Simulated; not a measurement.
# Sb3S3Mn3, r2SCAN: a self-consistent calculation at fixed positions

Program: an electronic-structure code (development build), plane waves with its own PAW datasets. The cell is a known structure type with other elements put in, then strained and with its atoms displaced. It was generated, and needn't be a real material.

## Input

Lengths are in Å, energies in eV and positions fractional. Keys for the starting density, mixing and convergence are left out.

```yaml
crystal:
  lattice:
    - [3.673994, 6.40015, 0.014567]
    - [-3.576388, 6.343797, 0.004625]
    - [0.005357, 0.00597, 3.952265]
  atoms:
    - { symbol: Sb, position: [0.334988, 0.331647, 0.021199] }
    - { symbol: Sb, position: [0.659953, 0.668234, 0.986678] }
    - { symbol: Sb, position: [0.005368, 0.988215, 0.514797] }
    - { symbol: S, position: [0.252474, 0.735677, 0.011573] }
    - { symbol: S, position: [0.766545, 0.982753, 0.015919] }
    - { symbol: S, position: [0.991492, 0.263966, 0.006155] }
    - { symbol: Mn, position: [0.600399, 0.403454, 0.499935] }
    - { symbol: Mn, position: [0.415228, 0.999291, 0.503069] }
    - { symbol: Mn, position: [0.012698, 0.569952, 0.512962] }
kpoints:
  mp_grid: { grid: [3, 3, 5], shift: [0.5, 0.5, 0.0] }
magnetization:
  spin_polarized: false
scf:
  occupations: { method: fermi_dirac, width: 0.0505 }
  lower_state_search: "off"
hamiltonian:
  pseudopotentials: { kind: paw }
  xc: r2scan
total_charge: 1
basis:
  ecutwfc: 500
```

## Result

- Free energy: -33924.5845 eV per cell, -3769.3983 eV per atom (its zero depends on the PAW datasets)
- Energy extrapolated to zero smearing: -33924.5098 eV per cell
- Valence electrons: 107
- k-points at the start of the run: 23
- Spin: not polarised

Electrons near each atom are the smooth valence density's integral over a sphere (radii in Å: Sb 1.40, S 1.32, Mn 1.40). The spheres may overlap, only waves up to 11 Å⁻¹ are summed, and the values aren't ionic charges.

| Atom | Electrons |
|---|---|
| Sb 1 | 12.97 |
| Sb 2 | 12.96 |
| Sb 3 | 12.98 |
| S 4 | 5.21 |
| S 5 | 5.20 |
| S 6 | 5.16 |
| Mn 7 | 13.87 |
| Mn 8 | 13.88 |
| Mn 9 | 13.88 |

Long-wave Fourier components of the smooth valence density, as its integral over the cell times exp(-iG·r), in electrons:

| h k l | d, Å | Re | Im |
|---|---|---|---|
| 1 1 0 | 6.371 | -4.83 | 0.14 |
| 1 0 0 | 6.343 | -4.40 | -0.39 |
| 0 1 0 | 6.260 | -5.65 | -0.44 |
| 0 0 1 | 3.952 | -13.9 | 0.87 |
| 2 1 0 | 3.690 | 14.5 | 17.9 |
| 1 2 0 | 3.640 | 13.3 | -13.0 |
| 1 -1 0 | 3.625 | 10.3 | -14.3 |
| 1 1 1 | 3.363 | -6.24 | 0.07 |
| 1 0 1 | 3.360 | -10.3 | 2.02 |
| 1 1 -1 | 3.354 | -9.56 | 0.17 |
| 1 0 -1 | 3.349 | -7.27 | -1.36 |
| 0 1 -1 | 3.343 | -6.22 | 0.99 |
| 0 1 1 | 3.341 | -10.5 | 1.48 |
| 2 2 0 | 3.186 | 17.8 | 0.67 |

This state isn't known to be the ground state.
